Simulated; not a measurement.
# Ca3V2O8, a composed functional: a self-consistent calculation at fixed positions

Program: an electronic-structure code (development build), plane waves with its own PAW datasets. The cell is strained, with displaced atoms. It was generated, and needn't be a real material.

## Input

Lengths are in Å, energies in eV and positions fractional. Keys for the starting density, mixing and convergence are left out.

```yaml
crystal:
  lattice:
    - [4.81674175, 2.80319997, -0.0093201]
    - [4.79760255, -2.769128, 0.03821607]
    - [3.16691819, 0.06644434, -6.32138344]
  atoms:
    - { symbol: Ca, position: [0.00270822, 0.01717051, 0.98019839] }
    - { symbol: Ca, position: [0.80074551, 0.83573136, 0.58562018] }
    - { symbol: Ca, position: [0.20664848, 0.18858181, 0.38772912] }
    - { symbol: V, position: [0.60908932, 0.58614608, 0.21767328] }
    - { symbol: V, position: [0.38165899, 0.42657062, 0.77588458] }
    - { symbol: O, position: [0.7488409, 0.72922676, 0.28875331] }
    - { symbol: O, position: [0.26170628, 0.25690831, 0.72376136] }
    - { symbol: O, position: [0.67696122, 0.6739936, 0.9513218] }
    - { symbol: O, position: [0.31577618, 0.34535431, 0.0332986] }
    - { symbol: O, position: [0.77385193, 0.24711175, 0.69643115] }
    - { symbol: O, position: [0.7389031, 0.2021817, 0.31562093] }
    - { symbol: O, position: [0.22906855, 0.74599778, 0.31915202] }
    - { symbol: O, position: [0.23226426, 0.78556814, 0.70518083] }
kpoints:
  mp_grid: { grid: [4, 4, 3], shift: [0.5, 0.0, 0.0] }
magnetization:
  spin_polarized: false
scf:
  occupations: { method: fermi_dirac }
  lower_state_search: "off"
hamiltonian:
  pseudopotentials: { kind: paw }
  xc: { exchange: r2scan, correlation: pbe }
basis:
  ecutwfc: 500
```

## Result

- Free energy: -15865.5436 eV per cell, -1220.4264 eV per atom (its zero depends on the PAW datasets)
- Energy extrapolated to zero smearing: -15865.5436 eV per cell
- Valence electrons: 104
- k-points at the start of the run: 24
- Spin: not polarised

Electrons near each atom are the smooth valence density's integral over a sphere (radii in Å: Ca 1.40, V 1.40, O 0.95). The spheres may overlap, only waves up to 11 Å⁻¹ are summed, and the values aren't ionic charges.

| Atom | Electrons |
|---|---|
| Ca 1 | 8.43 |
| Ca 2 | 8.50 |
| Ca 3 | 8.38 |
| V 4 | 14.63 |
| V 5 | 15.38 |
| O 6 | 5.81 |
| O 7 | 5.90 |
| O 8 | 5.75 |
| O 9 | 5.83 |
| O 10 | 5.72 |
| O 11 | 5.75 |
| O 12 | 5.73 |
| O 13 | 5.83 |

Long-wave Fourier components of the smooth valence density, as its integral over the cell times exp(-iG·r), in electrons:

| h k l | d, Å | Re | Im |
|---|---|---|---|
| 0 0 1 | 6.330 | -0.55 | 1.14 |
| 0 1 0 | 4.681 | -7.76 | -0.21 |
| 1 0 0 | 4.674 | -7.06 | -0.70 |
| 1 1 1 | 4.650 | -14.0 | -0.25 |
| 1 0 1 | 4.327 | 9.10 | 0.15 |
| 1 1 0 | 4.304 | 8.15 | 1.70 |
| 0 1 1 | 4.255 | 3.01 | 0.06 |
| 0 1 -1 | 3.411 | -16.3 | -1.35 |
| 1 0 -1 | 3.370 | -15.6 | -2.58 |
| 1 1 2 | 3.363 | -8.51 | 0.78 |
| 0 0 2 | 3.165 | -20.8 | 4.50 |
| 1 0 2 | 3.002 | 20.6 | 3.09 |
| 1 1 -1 | 2.993 | 18.8 | -4.40 |
| 0 1 2 | 2.952 | 19.2 | 1.75 |

This state isn't known to be the ground state.
